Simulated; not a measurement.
# As2O6Ag2, PBE: a self-consistent calculation at fixed positions

Program: an electronic-structure code (development build), plane waves with its own PAW datasets. The cell is a known structure type with other elements put in, at an estimated volume. It was generated, and needn't be a real material.

## Input

Lengths are in Å, energies in eV and positions fractional. Keys for the starting density, mixing and convergence are left out.

```yaml
crystal:
  lattice:
    - [5.680006, 0.0, 0.0]
    - [-2.840003, 4.919035, 0.0]
    - [0.0, -3.279353, 4.697603]
  atoms:
    - { symbol: As, position: [0.0, 0.0, 0.0] }
    - { symbol: As, position: [0.5, 0.0, 0.5] }
    - { symbol: O, position: [0.8108, 0.5117, 0.753] }
    - { symbol: O, position: [0.2413, 0.0521, 0.753] }
    - { symbol: O, position: [0.7009, 0.9422, 0.753] }
    - { symbol: O, position: [0.7413, 0.9422, 0.253] }
    - { symbol: O, position: [0.2009, 0.5117, 0.253] }
    - { symbol: O, position: [0.3108, 0.0521, 0.253] }
    - { symbol: Ag, position: [0.2492, 0.4984, 0.7476] }
    - { symbol: Ag, position: [0.7492, 0.4984, 0.2476] }
kpoints:
  mp_grid: { grid: [4, 5, 4], shift: [0.0, 0.0, 0.0] }
magnetization:
  spin_polarized: false
scf:
  occupations: { method: fermi_dirac, width: 0.0102 }
  lower_state_search: "off"
hamiltonian:
  pseudopotentials: { kind: paw }
  xc: pbe
basis:
  ecutwfc: 420
```

## Result

- Free energy: -28286.7937 eV per cell, -2828.6794 eV per atom (its zero depends on the PAW datasets)
- Energy extrapolated to zero smearing: -28286.7931 eV per cell
- Valence electrons: 104
- k-points at the start of the run: 42
- Spin: not polarised

Electrons near each atom are the smooth valence density's integral over a sphere (radii in Å: As 1.40, O 0.95, Ag 1.40). The spheres may overlap, only waves up to 11 Å⁻¹ are summed, and the values aren't ionic charges.

| Atom | Electrons |
|---|---|
| As 1 | 14.21 |
| As 2 | 14.21 |
| O 3 | 5.54 |
| O 4 | 5.54 |
| O 5 | 5.54 |
| O 6 | 5.54 |
| O 7 | 5.54 |
| O 8 | 5.54 |
| Ag 9 | 17.70 |
| Ag 10 | 17.70 |

Long-wave Fourier components of the smooth valence density, as the integral over the cell of the density times exp(-iG·r), in electrons:

| h k l | d, Å | Re | Im |
|---|---|---|---|
| 1 0 -1 | 4.033 | 1.94 | -0.81 |
| 1 -1 1 | 4.033 | 1.94 | 0.81 |
| 0 1 0 | 4.033 | 1.94 | 0.81 |
| 1 0 1 | 2.864 | 35.7 | 1.70 |
| 0 1 -2 | 2.864 | 35.7 | -1.70 |
| 1 -1 -1 | 2.864 | 35.7 | -1.70 |
| 1 1 -1 | 2.840 | 33.7 | 0.00 |
| 2 -1 0 | 2.840 | 33.7 | 0.00 |
| 1 -2 1 | 2.840 | 33.7 | 0.00 |
| 1 1 0 | 2.430 | -9.83 | 0.22 |
| 2 -1 1 | 2.430 | 9.83 | -0.22 |
| 2 -1 -1 | 2.430 | -9.83 | -0.22 |
| 1 1 -2 | 2.430 | 9.83 | 0.22 |
| 1 -2 2 | 2.430 | -9.83 | 0.22 |

This state isn't known to be the ground state.
